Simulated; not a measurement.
# F6TiRb2K, r2SCAN: a self-consistent calculation at fixed positions

Program: an electronic-structure code (development build), plane waves with its own PAW datasets. The cell is disordered. It was generated, and needn't be a real material.

## Input

Lengths are in Å, energies in eV and positions fractional. Keys for the starting density, mixing and convergence are left out.

```yaml
crystal:
  lattice:
    - [5.316673, -0.74771, -0.130932]
    - [-0.92798, 6.451505, 1.143346]
    - [-0.756232, 0.936131, 6.042976]
  atoms:
    - { symbol: F, position: [0.848094, 0.376789, 0.094528] }
    - { symbol: F, position: [0.588311, 0.529677, 0.572705] }
    - { symbol: F, position: [0.055896, 0.053332, 0.207831] }
    - { symbol: F, position: [0.850364, 0.703263, 0.666136] }
    - { symbol: F, position: [0.112221, 0.742632, 0.879122] }
    - { symbol: F, position: [0.992665, 0.620847, 0.14925] }
    - { symbol: Ti, position: [0.301844, 0.764335, 0.52864] }
    - { symbol: Rb, position: [0.573262, 0.996036, 0.002389] }
    - { symbol: Rb, position: [0.050758, 0.196594, 0.570872] }
    - { symbol: K, position: [0.369842, 0.435533, 0.04876] }
kpoints:
  mp_grid: { grid: [4, 3, 3], shift: [0.0, 0.0, 0.0] }
magnetization:
  spin_polarized: false
scf:
  occupations: { method: tetrahedron }
  lower_state_search: "off"
hamiltonian:
  pseudopotentials: { kind: paw }
  xc: r2scan
basis:
  ecutwfc: 500
```

## Result

- Free energy: -15455.0364 eV per cell, -1545.5036 eV per atom (its zero depends on the PAW datasets)
- Valence electrons: 81
- k-points at the start of the run: 19
- Spin: not polarised

Electrons near each atom are the smooth valence density's integral over a sphere (radii in Å: F 0.96, Ti 1.40, Rb 1.40, K 1.40). The spheres may overlap, only waves up to 11 Å⁻¹ are summed, and the values aren't ionic charges.

| Atom | Electrons |
|---|---|
| F 1 | 6.69 |
| F 2 | 6.65 |
| F 3 | 6.68 |
| F 4 | 6.65 |
| F 5 | 6.68 |
| F 6 | 6.64 |
| Ti 7 | 10.27 |
| Rb 8 | 7.48 |
| Rb 9 | 7.46 |
| K 10 | 7.85 |

Long-wave Fourier components of the smooth valence density, as the integral over the cell of the density times exp(-iG·r), in electrons:

| h k l | d, Å | Re | Im |
|---|---|---|---|
| 0 1 0 | 6.053 | -8.61 | 12.5 |
| 0 0 1 | 5.787 | 4.57 | -0.04 |
| 1 0 0 | 5.141 | 12.4 | -5.45 |
| 0 1 1 | 5.015 | -12.3 | -8.83 |
| 1 -1 0 | 4.485 | -3.34 | -5.58 |
| 1 -1 -1 | 4.198 | -13.0 | -5.39 |
| 1 0 -1 | 4.008 | 4.37 | 8.82 |
| 1 0 1 | 3.698 | 2.68 | -2.51 |
| 0 1 -1 | 3.663 | 9.74 | -5.35 |
| 1 1 0 | 3.523 | 8.51 | -3.87 |
| 1 1 1 | 3.187 | -10.8 | 14.9 |
| 1 -1 1 | 3.125 | -6.64 | -1.24 |
| 0 2 1 | 3.097 | 13.9 | -5.40 |
| 1 -2 -1 | 3.074 | 2.44 | 12.2 |

This state isn't known to be the ground state.
